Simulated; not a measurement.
# Cd4P6Cl2, r2SCAN with spin-orbit coupling: a self-consistent calculation at fixed positions

Program: an electronic-structure code (development build), plane waves with its own PAW datasets. The cell is strained, with displaced atoms. It was generated, and needn't be a real material.

## Input

Lengths are in Å, energies in eV and positions fractional. Keys for the starting density, mixing and convergence are left out.

```yaml
crystal:
  lattice:
    - [3.869841, 4.365683, 0.008084]
    - [3.87925, -4.374028, -0.00752]
    - [1.375894, -0.01437, -7.226693]
  atoms:
    - { symbol: Cd, position: [0.147235, 0.82184, 0.988143] }
    - { symbol: Cd, position: [0.840034, 0.116462, 0.509363] }
    - { symbol: Cd, position: [0.621066, 0.345302, 0.930909] }
    - { symbol: Cd, position: [0.377638, 0.574591, 0.431043] }
    - { symbol: P, position: [0.17864, 0.072046, 0.668354] }
    - { symbol: P, position: [0.067226, 0.117727, 0.218563] }
    - { symbol: P, position: [0.015101, 0.448866, 0.962172] }
    - { symbol: P, position: [0.4352, 0.095406, 0.427135] }
    - { symbol: P, position: [0.441555, 0.333796, 0.224662] }
    - { symbol: P, position: [0.363584, 0.433497, 0.73047] }
    - { symbol: Cl, position: [0.612264, 0.879711, 0.023029] }
    - { symbol: Cl, position: [0.931733, 0.629623, 0.488776] }
kpoints:
  mp_grid: { grid: [3, 3, 3], shift: [0.0, 0.5, 0.0] }
magnetization:
  noncollinear: true
  spin_orbit: true
scf:
  occupations: { method: gaussian, width: 0.0124 }
hamiltonian:
  pseudopotentials: { kind: paw_fr }
  xc: r2scan
basis:
  ecutwfc: 500
```

## Result

- Free energy: -39760.0727 eV per cell, -3313.3394 eV per atom (its zero depends on the PAW datasets)
- Energy extrapolated to zero smearing: -39760.0727 eV per cell
- Valence electrons: 124
- k-points at the start of the run: 14
- Spin: spinor wavefunctions, with every site's spin moment under 0.01 μB

Electrons near each atom are the smooth valence density's integral over a sphere (radii in Å: Cd 1.40, P 1.39, Cl 1.28). The spheres may overlap, only waves up to 11 Å⁻¹ are summed, and the values aren't ionic charges.

| Atom | Electrons |
|---|---|
| Cd 1 | 18.90 |
| Cd 2 | 18.93 |
| Cd 3 | 19.16 |
| Cd 4 | 19.08 |
| P 5 | 4.73 |
| P 6 | 4.46 |
| P 7 | 4.63 |
| P 8 | 5.25 |
| P 9 | 5.41 |
| P 10 | 4.81 |
| Cl 11 | 6.22 |
| Cl 12 | 6.22 |

Long-wave Fourier components of the smooth valence density, as its integral over the cell times exp(-iG·r), in electrons:

| h k l | d, Å | Re | Im |
|---|---|---|---|
| 0 0 1 | 7.227 | -0.85 | -0.18 |
| 0 1 0 | 5.744 | -4.23 | -6.51 |
| 1 0 0 | 5.736 | -5.12 | -4.03 |
| 0 1 1 | 4.848 | 7.31 | 7.36 |
| 1 0 1 | 4.830 | -9.15 | -0.16 |
| 1 -1 0 | 4.370 | -3.66 | -1.83 |
| 1 0 -1 | 4.217 | 4.47 | -5.70 |
| 0 1 -1 | 4.212 | -5.13 | 6.53 |
| 1 1 0 | 3.806 | 47.5 | 16.4 |
| 1 -1 -1 | 3.745 | -22.8 | -39.2 |
| 1 -1 1 | 3.733 | -0.53 | -46.8 |
| 1 1 1 | 3.662 | 0.86 | -1.37 |
| 0 0 2 | 3.613 | 53.0 | 21.4 |
| 0 1 2 | 3.278 | 3.69 | -9.98 |

This state isn't known to be the ground state.
